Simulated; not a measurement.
# Mg4Se4, r2SCAN: a self-consistent calculation at fixed positions

Program: an electronic-structure code (development build), plane waves with its own PAW datasets. The cell is strained, with displaced atoms. It was generated, and needn't be a real material.

## Input

Lengths are in Å, energies in eV and positions fractional. Keys for the starting density, mixing and convergence are left out.

```yaml
crystal:
  lattice:
    - [-2.730139, 5.415574, 2.740743]
    - [2.600964, -2.691163, 5.319062]
    - [2.71979, 2.724088, -0.042951]
  atoms:
    - { symbol: Mg, position: [0.974984, 0.992527, 0.020849] }
    - { symbol: Mg, position: [0.968491, 0.49442, 0.513175] }
    - { symbol: Mg, position: [0.507284, 0.757381, 0.739596] }
    - { symbol: Mg, position: [0.547242, 0.273104, 0.170366] }
    - { symbol: Se, position: [0.21114, 0.357897, 0.857333] }
    - { symbol: Se, position: [0.203391, 0.867998, 0.370028] }
    - { symbol: Se, position: [0.75183, 0.1504, 0.601179] }
    - { symbol: Se, position: [0.75118, 0.639411, 0.155676] }
kpoints:
  mp_grid: { grid: [3, 3, 5], shift: [0.5, 0.5, 0.5] }
magnetization:
  spin_polarized: false
scf:
  occupations: { method: methfessel_paxton, width: 0.042 }
  lower_state_search: "off"
hamiltonian:
  pseudopotentials: { kind: paw }
  xc: r2scan
basis:
  ecutwfc: 500
```

## Result

- Free energy: -29628.3616 eV per cell, -3703.5452 eV per atom (its zero depends on the PAW datasets)
- Energy extrapolated to zero smearing: -29628.3616 eV per cell
- Valence electrons: 104
- k-points at the start of the run: 23
- Spin: not polarised

Electrons near each atom are the smooth valence density's integral over a sphere (radii in Å: Mg 1.40, Se 1.40). The spheres may overlap, only waves up to 11 Å⁻¹ are summed, and the values aren't ionic charges.

| Atom | Electrons |
|---|---|
| Mg 1 | 9.11 |
| Mg 2 | 9.11 |
| Mg 3 | 8.77 |
| Mg 4 | 8.95 |
| Se 5 | 15.19 |
| Se 6 | 15.22 |
| Se 7 | 15.37 |
| Se 8 | 15.36 |

Long-wave Fourier components of the smooth valence density, as its integral over the cell times exp(-iG·r), in electrons:

| h k l | d, Å | Re | Im |
|---|---|---|---|
| 0 1 0 | 6.413 | -1.00 | -1.06 |
| 1 0 0 | 6.299 | 8.23 | 6.97 |
| 1 -1 0 | 4.918 | -0.49 | -1.92 |
| 1 1 0 | 4.163 | 3.24 | -1.88 |
| 0 0 1 | 3.693 | -0.68 | -1.74 |
| 1 0 1 | 3.669 | 1.66 | -3.53 |
| 1 -1 1 | 3.283 | -3.39 | -2.82 |
| 0 1 1 | 3.240 | 7.26 | -3.75 |
| 0 2 0 | 3.207 | -8.78 | 4.37 |
| 0 1 -1 | 3.162 | -17.7 | -0.84 |
| 2 0 0 | 3.149 | -15.5 | -11.0 |
| 1 1 1 | 3.095 | -14.0 | -3.78 |
| 1 -2 0 | 3.070 | -15.2 | -6.34 |
| 2 -1 0 | 3.032 | 2.94 | -3.44 |

This state isn't known to be the ground state.
